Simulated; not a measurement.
# STe, PBE: a self-consistent calculation at fixed positions

Program: an electronic-structure code (development build), plane waves with its own PAW datasets. The system is an isolated atom, molecule or cluster in a periodic box.

## Input

Lengths are in Å, energies in eV and positions fractional. Keys for the starting density, mixing and convergence are left out.

```yaml
crystal:
  lattice:
    - [10.379888, 0.0, 0.0]
    - [0.0, 12.652247, 0.0]
    - [0.0, 0.0, 10.313298]
  atoms:
    - { symbol: S, position: [0.68011, 0.548088, 0.610584] }
    - { symbol: Te, position: [0.490489, 0.361937, 0.750304] }
kpoints:
  mp_grid: { grid: [1, 1, 1], shift: [0.0, 0.0, 0.0] }
magnetization:
  spin_polarized: false
scf:
  occupations: { method: fermi_dirac, width: 0.0184 }
  lower_state_search: "off"
hamiltonian:
  pseudopotentials: { kind: paw }
  xc: pbe
basis:
  ecutwfc: 420
```

## Result

- Free energy: -7876.9113 eV per cell, -3938.4557 eV per atom (its zero depends on the PAW datasets)
- Energy extrapolated to zero smearing: -7876.8858 eV per cell
- Valence electrons: 22
- k-points at the start of the run: 1
- Spin: not polarised

Electrons near each atom are the smooth valence density's integral over a sphere (radii in Å: S 1.32, Te 1.40). The spheres may overlap, only waves up to 11 Å⁻¹ are summed, and the values aren't ionic charges.

| Atom | Electrons |
|---|---|
| S 1 | 4.72 |
| Te 2 | 13.74 |

Long-wave Fourier components of the smooth valence density, as its integral over the cell times exp(-iG·r), in electrons:

| h k l | d, Å | Re | Im |
|---|---|---|---|
| 0 1 0 | 12.652 | -15.5 | -9.94 |
| 1 0 0 | 10.380 | -17.4 | 4.25 |
| 0 0 1 | 10.313 | -4.33 | 18.6 |
| 1 1 0 | 8.025 | 9.56 | 6.24 |
| 1 -1 0 | 8.025 | 13.6 | -14.4 |
| 0 1 1 | 7.994 | 13.9 | -13.9 |
| 0 1 -1 | 7.994 | -6.09 | 11.5 |
| 1 0 1 | 7.316 | -0.50 | -19.2 |
| 1 0 -1 | 7.316 | 3.94 | 12.0 |
| 1 1 1 | 6.333 | -8.36 | 12.5 |
| 1 1 -1 | 6.333 | 7.27 | -5.00 |
| 1 -1 1 | 6.333 | 9.71 | 14.4 |
| 1 -1 -1 | 6.333 | -14.8 | -8.84 |
| 0 2 0 | 6.326 | 1.92 | 10.8 |

This state isn't known to be the ground state.
